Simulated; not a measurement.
# Ti4O12Ba4, PBE +U: a self-consistent calculation at fixed positions

Program: an electronic-structure code (development build), plane waves with its own PAW datasets. The cell is a crystal's, with a point defect. It was generated, and needn't be a real material.

## Input

Lengths are in Å, energies in eV and positions fractional. Keys for the starting density, mixing and convergence are left out.

```yaml
crystal:
  lattice:
    - [4.04320294, 4.04320294, 0.0]
    - [-4.04320294, 4.04320294, 0.0]
    - [0.0, 0.0, 8.08640587]
  atoms:
    - { symbol: Ti, position: [0.0, 0.0, 0.0] }
    - { symbol: Ti, position: [0.0, 0.0, 0.5] }
    - { symbol: Ti, position: [0.5, 0.5, 0.012371402] }
    - { symbol: Ti, position: [0.5, 0.5, 0.487628598] }
    - { symbol: O, position: [0.25, 0.75, 0.0] }
    - { symbol: O, position: [0.25, 0.75, 0.5] }
    - { symbol: O, position: [0.75, 0.25, 0.0] }
    - { symbol: O, position: [0.75, 0.25, 0.5] }
    - { symbol: O, position: [0.25, 0.25, 0.0] }
    - { symbol: O, position: [0.25, 0.25, 0.5] }
    - { symbol: O, position: [0.75, 0.75, 0.0] }
    - { symbol: O, position: [0.75, 0.75, 0.5] }
    - { symbol: O, position: [0.0, 0.0, 0.25] }
    - { symbol: O, position: [0.0, 0.0, 0.75] }
    - { symbol: O, position: [0.5, 0.5, 0.25] }
    - { symbol: O, position: [0.5, 0.5, 0.75], spin: 1.0 }
    - { symbol: Ba, position: [0.5, 0.0, 0.25] }
    - { symbol: Ba, position: [0.5, 0.0, 0.75] }
    - { symbol: Ba, position: [0.0, 0.5, 0.25] }
    - { symbol: Ba, position: [0.0, 0.5, 0.75] }
kpoints:
  mp_grid: { grid: [3, 3, 3], shift: [0.5, 0.5, 0.5] }
magnetization:
  spin_polarized: true
scf:
  occupations: { method: gaussian, width: 0.0843 }
hamiltonian:
  pseudopotentials: { kind: paw }
  xc: pbe
  hubbard:
    projectors: all-electron-ortho-atomic
    sites: [{ species: O, l: p, u_eff: 7.49 }]
basis:
  ecutwfc: 420
total_charge: 1
```

## Result

- Free energy: -40615.1143 eV per cell, -2030.7557 eV per atom (its zero depends on the PAW datasets)
- Energy extrapolated to zero smearing: -40615.1143 eV per cell
- Valence electrons: 159
- k-points at the start of the run: 14 (the crystal's symmetry wasn't imposed)
- Spin: collinear
- Total spin moment of the cell: about 1.0 μB

Electrons near each atom are the smooth valence density's integral over a sphere (radii in Å: Ti 1.40, O 0.95, Ba 1.40). The spheres may overlap, only waves up to 11 Å⁻¹ are summed, and the values aren't ionic charges. The spin moments are the program's own, from other spheres that don't overlap.

| Atom | Electrons | Spin moment, μB |
|---|---|---|
| Ti 1 | 11.28 | 0.00 |
| Ti 2 | 11.28 | 0.00 |
| Ti 3 | 11.34 | -0.01 |
| Ti 4 | 11.34 | -0.01 |
| O 5 | 5.76 | 0.00 |
| O 6 | 5.76 | 0.00 |
| O 7 | 5.76 | 0.00 |
| O 8 | 5.76 | 0.00 |
| O 9 | 5.76 | 0.02 |
| O 10 | 5.76 | 0.02 |
| O 11 | 5.76 | 0.02 |
| O 12 | 5.76 | 0.02 |
| O 13 | 5.76 | 0.00 |
| O 14 | 5.76 | 0.00 |
| O 15 | 5.81 | 0.00 |
| O 16 | 5.51 | 0.81 |
| Ba 17 | 7.38 | 0.00 |
| Ba 18 | 7.37 | 0.01 |
| Ba 19 | 7.38 | 0.00 |
| Ba 20 | 7.37 | 0.01 |

Long-wave Fourier components of the smooth valence density, as its integral over the cell times exp(-iG·r), in electrons:

| h k l | d, Å | Re | Im |
|---|---|---|---|
| 0 0 1 | 8.086 | 0.00 | -1.83 |
| 0 1 0 | 5.718 | 0.27 | 0.00 |
| 1 0 0 | 5.718 | 0.27 | 0.00 |
| 0 1 1 | 4.669 | 0.00 | 1.63 |
| 0 1 -1 | 4.669 | 0.00 | -1.64 |
| 1 0 1 | 4.669 | 0.00 | 1.63 |
| 1 0 -1 | 4.669 | 0.00 | -1.64 |
| 1 1 0 | 4.043 | 33.6 | 0.00 |
| 1 -1 0 | 4.043 | 33.4 | 0.00 |
| 0 0 2 | 4.043 | 34.0 | 0.00 |
| 1 1 1 | 3.616 | 0.00 | -1.36 |
| 1 1 -1 | 3.616 | 0.00 | 1.36 |
| 1 -1 1 | 3.616 | 0.00 | -1.49 |
| 1 -1 -1 | 3.616 | 0.00 | 1.49 |

This state isn't known to be the ground state.
